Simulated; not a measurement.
# Ni2Si2Nd, r2SCAN: a self-consistent calculation at fixed positions

Program: an electronic-structure code (development build), plane waves with its own PAW datasets. The cell is a known structure type with other elements put in, then strained and with its atoms displaced. It was generated, and needn't be a real material.

## Input

Lengths are in Å, energies in eV and positions fractional. Keys for the starting density, mixing and convergence are left out.

```yaml
crystal:
  lattice:
    - [-0.018674, 4.012189, 0.044762]
    - [4.005843, -0.018674, 0.050122]
    - [1.934209, 1.943731, -4.715041]
  atoms:
    - { symbol: Ni, position: [0.73777, 0.291793, 0.544833] }
    - { symbol: Ni, position: [0.25109, 0.773968, 0.481006] }
    - { symbol: Si, position: [0.404496, 0.354156, 0.240782] }
    - { symbol: Si, position: [0.648076, 0.594316, 0.77951] }
    - { symbol: Nd, position: [0.987304, 0.995061, 0.994038] }
kpoints:
  mp_grid: { grid: [5, 5, 4], shift: [0.5, 0.5, 0.0] }
magnetization:
  spin_polarized: false
scf:
  occupations: { method: fermi_dirac }
  lower_state_search: standard
hamiltonian:
  pseudopotentials: { kind: paw }
  xc: r2scan
basis:
  ecutwfc: 500
```

## Result

- Free energy: -20314.0978 eV per cell, -4062.8196 eV per atom (its zero depends on the PAW datasets)
- Energy extrapolated to zero smearing: -20313.9234 eV per cell
- Valence electrons: 58
- k-points at the start of the run: 51
- Spin: not polarised

Electrons near each atom are the smooth valence density's integral over a sphere (radii in Å: Ni 1.38, Si 1.40, Nd 1.40). The spheres may overlap, only waves up to 11 Å⁻¹ are summed, and the values aren't ionic charges.

| Atom | Electrons |
|---|---|
| Ni 1 | 18.01 |
| Ni 2 | 17.91 |
| Si 3 | 3.85 |
| Si 4 | 4.16 |
| Nd 5 | 11.61 |

Long-wave Fourier components of the smooth valence density, as its integral over the cell times exp(-iG·r), in electrons:

| h k l | d, Å | Re | Im |
|---|---|---|---|
| 0 0 1 | 4.761 | -20.6 | 2.89 |
| 1 0 0 | 3.727 | 4.42 | 1.09 |
| 0 1 0 | 3.725 | 4.04 | 0.17 |
| 1 0 1 | 3.667 | 0.72 | 1.82 |
| 0 1 1 | 3.659 | 12.7 | -1.88 |
| 1 -1 0 | 2.848 | -17.9 | -6.76 |
| 1 1 1 | 2.820 | -17.4 | 7.29 |
| 0 1 -1 | 2.518 | 2.04 | 0.60 |
| 1 0 -1 | 2.517 | 11.6 | 0.83 |
| 1 1 0 | 2.463 | 28.9 | -3.69 |
| 1 0 2 | 2.462 | 13.8 | -0.51 |
| 0 1 2 | 2.457 | -4.82 | 4.49 |
| 1 -1 1 | 2.446 | 28.8 | 4.27 |
| 1 -1 -1 | 2.442 | 26.8 | 7.44 |

This state isn't known to be the ground state.
